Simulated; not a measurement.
# GeLi8Si6, PBE: a self-consistent calculation at fixed positions

Program: an electronic-structure code (development build), plane waves with its own PAW datasets. The cell is a known structure type with other elements put in, then strained and with its atoms displaced. It was generated, and needn't be a real material.

## Input

Lengths are in Å, energies in eV and positions fractional. Keys for the starting density, mixing and convergence are left out.

```yaml
crystal:
  lattice:
    - [2.97952, 5.081769, 0.001053]
    - [-2.917602, 5.04602, -0.01578]
    - [-0.004962, -3.383849, 5.465648]
  atoms:
    - { symbol: Ge, position: [0.995181, 0.998132, 0.989655] }
    - { symbol: Li, position: [0.444544, 0.10847, 0.33091] }
    - { symbol: Li, position: [0.770969, 0.439898, 0.3278] }
    - { symbol: Li, position: [0.109441, 0.788574, 0.329579] }
    - { symbol: Li, position: [0.551572, 0.894137, 0.675393] }
    - { symbol: Li, position: [0.209572, 0.558857, 0.661247] }
    - { symbol: Li, position: [0.891027, 0.21485, 0.665554] }
    - { symbol: Li, position: [0.319955, 0.347287, 0.989922] }
    - { symbol: Li, position: [0.684977, 0.670475, 0.00954] }
    - { symbol: Si, position: [0.395329, 0.77121, 0.246026] }
    - { symbol: Si, position: [0.069646, 0.392287, 0.249817] }
    - { symbol: Si, position: [0.770098, 0.090654, 0.247247] }
    - { symbol: Si, position: [0.613502, 0.220073, 0.750894] }
    - { symbol: Si, position: [0.922345, 0.614895, 0.75719] }
    - { symbol: Si, position: [0.233799, 0.922198, 0.761428] }
kpoints:
  mp_grid: { grid: [4, 4, 4], shift: [0.5, 0.5, 0.0] }
magnetization:
  spin_polarized: false
scf:
  occupations: { method: fermi_dirac }
  lower_state_search: "off"
hamiltonian:
  pseudopotentials: { kind: paw }
  xc: pbe
basis:
  ecutwfc: 420
```

## Result

- Free energy: -9727.4156 eV per cell, -648.4944 eV per atom (its zero depends on the PAW datasets)
- Energy extrapolated to zero smearing: -9727.3191 eV per cell
- Valence electrons: 62
- k-points at the start of the run: 32
- Spin: not polarised

Electrons near each atom are the smooth valence density's integral over a sphere (radii in Å: Ge 1.40, Li 1.40, Si 1.40). The spheres may overlap, only waves up to 11 Å⁻¹ are summed, and the values aren't ionic charges.

| Atom | Electrons |
|---|---|
| Ge 1 | 14.17 |
| Li 2 | 4.17 |
| Li 3 | 4.35 |
| Li 4 | 4.17 |
| Li 5 | 4.27 |
| Li 6 | 4.24 |
| Li 7 | 4.24 |
| Li 8 | 3.56 |
| Li 9 | 3.56 |
| Si 10 | 3.61 |
| Si 11 | 3.64 |
| Si 12 | 3.66 |
| Si 13 | 3.69 |
| Si 14 | 3.76 |
| Si 15 | 3.66 |

Long-wave Fourier components of the smooth valence density, as its integral over the cell times exp(-iG·r), in electrons:

| h k l | d, Å | Re | Im |
|---|---|---|---|
| 0 0 1 | 5.461 | 10.3 | 0.73 |
| 1 0 0 | 4.894 | 11.1 | 0.61 |
| 1 1 -1 | 4.842 | 10.9 | 0.26 |
| 0 1 0 | 4.834 | 10.9 | 0.15 |
| 1 0 -1 | 4.337 | 9.46 | -0.46 |
| 0 1 -1 | 4.323 | 9.52 | -0.55 |
| 1 1 0 | 4.301 | 9.48 | 0.51 |
| 1 0 1 | 3.204 | 8.25 | 1.15 |
| 1 1 -2 | 3.189 | 7.61 | -0.46 |
| 0 1 1 | 3.176 | 7.55 | 1.29 |
| 1 -1 0 | 2.948 | 4.56 | 0.18 |
| 2 1 -1 | 2.945 | 5.38 | -0.39 |
| 1 2 -1 | 2.914 | 4.55 | -0.59 |
| 0 1 -2 | 2.760 | 6.14 | -1.23 |

This state isn't known to be the ground state.
